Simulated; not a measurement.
# As4Ti4, PBE: a self-consistent calculation at fixed positions

Program: an electronic-structure code (development build), plane waves with its own PAW datasets. The cell is strained, with displaced atoms. It was generated, and needn't be a real material.

## Input

Lengths are in Å, energies in eV and positions fractional. Keys for the starting density, mixing and convergence are left out.

```yaml
crystal:
  lattice:
    - [1.807843, 3.086114, -0.009578]
    - [-1.770873, 3.064769, -0.023181]
    - [0.04584, -0.063736, 12.103061]
  atoms:
    - { symbol: As, position: [0.96829, 0.98027, 0.007079] }
    - { symbol: As, position: [0.990116, 0.009458, 0.496727] }
    - { symbol: As, position: [0.339002, 0.323979, 0.737889] }
    - { symbol: As, position: [0.65125, 0.66515, 0.234997] }
    - { symbol: Ti, position: [0.346212, 0.35039, 0.116158] }
    - { symbol: Ti, position: [0.655871, 0.680779, 0.629383] }
    - { symbol: Ti, position: [0.35468, 0.344026, 0.389168] }
    - { symbol: Ti, position: [0.664606, 0.724072, 0.865865] }
kpoints:
  mp_grid: { grid: [6, 6, 2], shift: [0.5, 0.5, 0.0] }
magnetization:
  spin_polarized: false
scf:
  occupations: { method: cold, width: 0.0305 }
  lower_state_search: "off"
hamiltonian:
  pseudopotentials: { kind: paw }
  xc: pbe
basis:
  ecutwfc: 420
```

## Result

- Free energy: -29428.8049 eV per cell, -3678.6006 eV per atom (its zero depends on the PAW datasets)
- Energy extrapolated to zero smearing: -29428.8048 eV per cell
- Valence electrons: 108
- k-points at the start of the run: 36
- Spin: not polarised

Electrons near each atom are the smooth valence density's integral over a sphere (radii in Å: As 1.40, Ti 1.40). The spheres may overlap, only waves up to 11 Å⁻¹ are summed, and the values aren't ionic charges.

| Atom | Electrons |
|---|---|
| As 1 | 14.53 |
| As 2 | 14.56 |
| As 3 | 14.59 |
| As 4 | 14.33 |
| Ti 5 | 11.33 |
| Ti 6 | 11.23 |
| Ti 7 | 11.05 |
| Ti 8 | 11.02 |

Long-wave Fourier components of the smooth valence density, as its integral over the cell times exp(-iG·r), in electrons:

| h k l | d, Å | Re | Im |
|---|---|---|---|
| 0 0 1 | 12.102 | -0.26 | 0.98 |
| 0 0 2 | 6.051 | 1.50 | -5.37 |
| 0 0 3 | 4.034 | -1.95 | -6.63 |
| 1 0 0 | 3.109 | -7.96 | 2.91 |
| 0 1 0 | 3.077 | -2.23 | 2.22 |
| 1 1 0 | 3.075 | -3.84 | 5.66 |
| 0 0 4 | 3.026 | 10.9 | 5.97 |
| 1 0 1 | 3.012 | 0.30 | 2.47 |
| 1 0 -1 | 3.011 | 0.33 | 3.03 |
| 0 1 -1 | 2.991 | 1.36 | 1.52 |
| 1 1 -1 | 2.988 | -1.12 | 8.40 |
| 0 1 1 | 2.974 | 0.72 | 6.11 |
| 1 1 1 | 2.973 | -2.21 | -3.00 |
| 1 0 2 | 2.767 | 28.6 | 1.78 |

This state isn't known to be the ground state.
